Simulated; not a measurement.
# Lu2Na2S4, a composed functional: a self-consistent calculation at fixed positions

Program: an electronic-structure code (development build), plane waves with its own PAW datasets. The cell is a crystal's, with a point defect. It was generated, and needn't be a real material.

## Input

Lengths are in Å, energies in eV and positions fractional. Keys for the starting density, mixing and convergence are left out.

```yaml
crystal:
  lattice:
    - [5.828141, 3.329787, -0.027896]
    - [-1.942371, 3.329195, 0.014046]
    - [-0.035834, -2.212567, 6.780217]
  atoms:
    - { symbol: Lu, position: [0.242524, 0.745313, 0.522037] }
    - { symbol: Na, position: [0.734787, 0.260661, 0.486484] }
    - { symbol: Na, position: [0.992975, 0.985901, 0.006138] }
    - { symbol: Lu, position: [0.485206, 0.506802, 0.992096] }
    - { symbol: S, position: [0.145784, 0.324593, 0.723509] }
    - { symbol: S, position: [0.620079, 0.877723, 0.777266] }
    - { symbol: S, position: [0.404571, 0.115852, 0.273755] }
    - { symbol: S, position: [0.865424, 0.65736, 0.291509] }
kpoints:
  mp_grid: { grid: [3, 5, 3], shift: [0.0, 0.5, 0.5] }
magnetization:
  spin_polarized: false
scf:
  occupations: { method: cold, width: 0.0269 }
  lower_state_search: "off"
hamiltonian:
  pseudopotentials: { kind: paw }
  xc: { exchange: { pbe: 0.45, rpbe: 0.55 }, correlation: lyp }
basis:
  ecutwfc: 420
```

## Result

- Free energy: -36067.6531 eV per cell, -4508.4566 eV per atom (its zero depends on the PAW datasets)
- Energy extrapolated to zero smearing: -36067.6531 eV per cell
- Valence electrons: 92
- k-points at the start of the run: 23
- Spin: not polarised

Electrons near each atom are the smooth valence density's integral over a sphere (radii in Å: Lu 1.40, Na 1.40, S 1.32). The spheres may overlap, only waves up to 11 Å⁻¹ are summed, and the values aren't ionic charges.

| Atom | Electrons |
|---|---|
| Lu 1 | 22.87 |
| Na 2 | 8.50 |
| Na 3 | 8.26 |
| Lu 4 | 22.78 |
| S 5 | 5.55 |
| S 6 | 5.44 |
| S 7 | 5.41 |
| S 8 | 5.38 |

Long-wave Fourier components of the smooth valence density, as its integral over the cell times exp(-iG·r), in electrons:

| h k l | d, Å | Re | Im |
|---|---|---|---|
| 0 0 1 | 6.782 | -1.97 | 3.17 |
| 1 0 0 | 6.614 | -15.4 | -15.6 |
| 1 0 -1 | 5.199 | -20.1 | 13.4 |
| 1 0 1 | 4.377 | -9.28 | 10.6 |
| 0 1 0 | 3.714 | -11.2 | 13.2 |
| 0 1 -1 | 3.700 | -7.96 | -8.64 |
| 0 0 2 | 3.391 | 37.3 | 0.12 |
| 1 -1 0 | 3.316 | 1.20 | 0.58 |
| 2 0 0 | 3.307 | -0.01 | 0.89 |
| 1 1 -1 | 3.284 | 0.09 | -2.30 |
| 1 0 -2 | 3.251 | -1.61 | -7.96 |
| 2 0 -1 | 3.195 | 37.1 | 8.23 |
| 1 -1 1 | 3.177 | 36.8 | 4.63 |
| 1 1 0 | 3.166 | 37.0 | 3.54 |

This state isn't known to be the ground state.
